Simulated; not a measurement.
# MoO3Sr, r2SCAN +U with spin-orbit coupling: a self-consistent calculation at fixed positions

Program: an electronic-structure code (development build), plane waves with its own PAW datasets. The cell is a known structure type with other elements put in, at an estimated volume. It was generated, and needn't be a real material.

## Input

Lengths are in Å, energies in eV and positions fractional. Keys for the starting density, mixing and convergence are left out.

```yaml
crystal:
  lattice:
    - [4.05206782, 0.0, 0.0]
    - [0.0, 4.05206782, 0.0]
    - [0.0, 0.0, 4.05206782]
  atoms:
    - { symbol: Mo, position: [0.0, 0.0, 0.0] }
    - { symbol: O, position: [0.5, 0.0, 0.0] }
    - { symbol: O, position: [0.0, 0.5, 0.0] }
    - { symbol: O, position: [0.0, 0.0, 0.5] }
    - { symbol: Sr, position: [0.5, 0.5, 0.5] }
kpoints:
  mp_grid: { grid: [5, 5, 5], shift: [0.0, 0.0, 0.0] }
magnetization:
  noncollinear: true
  spin_orbit: true
scf:
  occupations: { method: fermi_dirac, width: 0.0727 }
hamiltonian:
  pseudopotentials: { kind: paw_fr }
  xc: r2scan
  hubbard:
    projectors: all-electron-ortho-atomic
    sites: [{ species: Mo, l: d, u: 2.32, j: 0.64 }]
basis:
  ecutwfc: 500
```

## Result

- Free energy: -10221.5143 eV per cell, -2044.3029 eV per atom (its zero depends on the PAW datasets)
- Energy extrapolated to zero smearing: -10221.5005 eV per cell
- Valence electrons: 42
- k-points at the start of the run: 10
- Spin: spinor wavefunctions, with every site's spin moment under 0.01 μB

Electrons near each atom are the smooth valence density's integral over a sphere (radii in Å: Mo 1.40, O 0.95, Sr 1.40). The spheres may overlap, only waves up to 11 Å⁻¹ are summed, and the values aren't ionic charges.

| Atom | Electrons |
|---|---|
| Mo 1 | 13.09 |
| O 2 | 5.75 |
| O 3 | 5.75 |
| O 4 | 5.75 |
| Sr 5 | 7.97 |

Eigenvalues of the Hubbard occupation matrices (spin and orbital together):

- Mo 1 4d: 0.32 0.32 0.32 0.32 0.49 0.49 0.55 0.55 0.55 0.55

Long-wave Fourier components of the smooth valence density, as its integral over the cell times exp(-iG·r), in electrons:

| h k l | d, Å | Re | Im |
|---|---|---|---|
| 0 0 1 | 4.052 | 8.71 | 0.00 |
| 0 1 0 | 4.052 | 8.71 | 0.00 |
| 1 0 0 | 4.052 | 8.71 | 0.00 |
| 0 1 1 | 2.865 | 7.19 | 0.00 |
| 0 1 -1 | 2.865 | 7.19 | 0.00 |
| 1 0 1 | 2.865 | 7.19 | 0.00 |
| 1 0 -1 | 2.865 | 7.19 | 0.00 |
| 1 1 0 | 2.865 | 7.19 | 0.00 |
| 1 -1 0 | 2.865 | 7.19 | 0.00 |
| 1 1 1 | 2.340 | -8.63 | 0.00 |
| 1 1 -1 | 2.340 | -8.63 | 0.00 |
| 1 -1 1 | 2.340 | -8.63 | 0.00 |
| 1 -1 -1 | 2.340 | -8.63 | 0.00 |
| 0 0 2 | 2.026 | 16.0 | 0.00 |

A later search on this cell and these settings reached a state 71 meV per atom lower, so the state above isn't the ground state.
